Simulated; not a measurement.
# RhTm, a composed functional: a self-consistent calculation at fixed positions

Program: an electronic-structure code (development build), plane waves with its own PAW datasets. The cell matches entry 2310185 of the Crystallography Open Database, at 0.962 times its volume per atom.

## Input

Lengths are in Å, energies in eV and positions fractional. Keys for the starting density, mixing and convergence are left out.

```yaml
crystal:
  lattice:
    - [3.31457598, 0.0, 0.0]
    - [0.0, 3.31457598, 0.0]
    - [0.0, 0.0, 3.31457598]
  atoms:
    - { symbol: Rh, position: [0.0, 0.0, 0.0], spin: 1.0 }
    - { symbol: Tm, position: [0.5, 0.5, 0.5], spin: -2.0 }
kpoints:
  mp_grid: { grid: [5, 5, 5], shift: [0, 0, 0] }
magnetization:
  spin_polarized: true
scf:
  occupations: { method: fermi_dirac }
hamiltonian:
  pseudopotentials: { kind: paw }
  xc:
    exchange: pbe
    correlation: pbe
    exx: { coeff: 0.143, omega: 0.137 }
basis:
  ecutwfc: 420
```

## Result

- Free energy: -19316.5100 eV per cell, -9658.2550 eV per atom (its zero depends on the PAW datasets)
- Energy extrapolated to zero smearing: -19316.5027 eV per cell
- Valence electrons: 40
- k-points at the start of the run: 10
- Spin: collinear
- Total spin moment of the cell: about -2.0 μB

Electrons near each atom are the smooth valence density's integral over a sphere (radii in Å: Rh 1.40, Tm 1.40). The spheres may overlap, only waves up to 11 Å⁻¹ are summed, and the values aren't ionic charges. The spin moments are the program's own, from other spheres that don't overlap.

| Atom | Electrons | Spin moment, μB |
|---|---|---|
| Rh 1 | 16.30 | -0.05 |
| Tm 2 | 20.89 | -1.93 |

Long-wave Fourier components of the smooth valence density, as its integral over the cell times exp(-iG·r), in electrons:

| h k l | d, Å | Re | Im |
|---|---|---|---|
| 0 0 1 | 3.315 | -4.85 | 0.00 |
| 0 1 0 | 3.315 | -4.85 | 0.00 |
| 1 0 0 | 3.315 | -4.85 | 0.00 |
| 0 1 1 | 2.344 | 21.5 | 0.00 |
| 0 1 -1 | 2.344 | 21.4 | 0.00 |
| 1 0 1 | 2.344 | 21.5 | 0.00 |
| 1 0 -1 | 2.344 | 21.5 | 0.00 |
| 1 1 0 | 2.344 | 21.5 | 0.00 |
| 1 -1 0 | 2.344 | 21.5 | 0.00 |
| 1 1 1 | 1.914 | -4.83 | 0.00 |
| 1 1 -1 | 1.914 | -4.83 | 0.00 |
| 1 -1 1 | 1.914 | -4.83 | 0.00 |
| 1 -1 -1 | 1.914 | -4.83 | 0.00 |
| 0 0 2 | 1.657 | 13.9 | 0.00 |

This state isn't known to be the ground state. An open f shell has many self-consistent states, and a run often ends in a higher one.
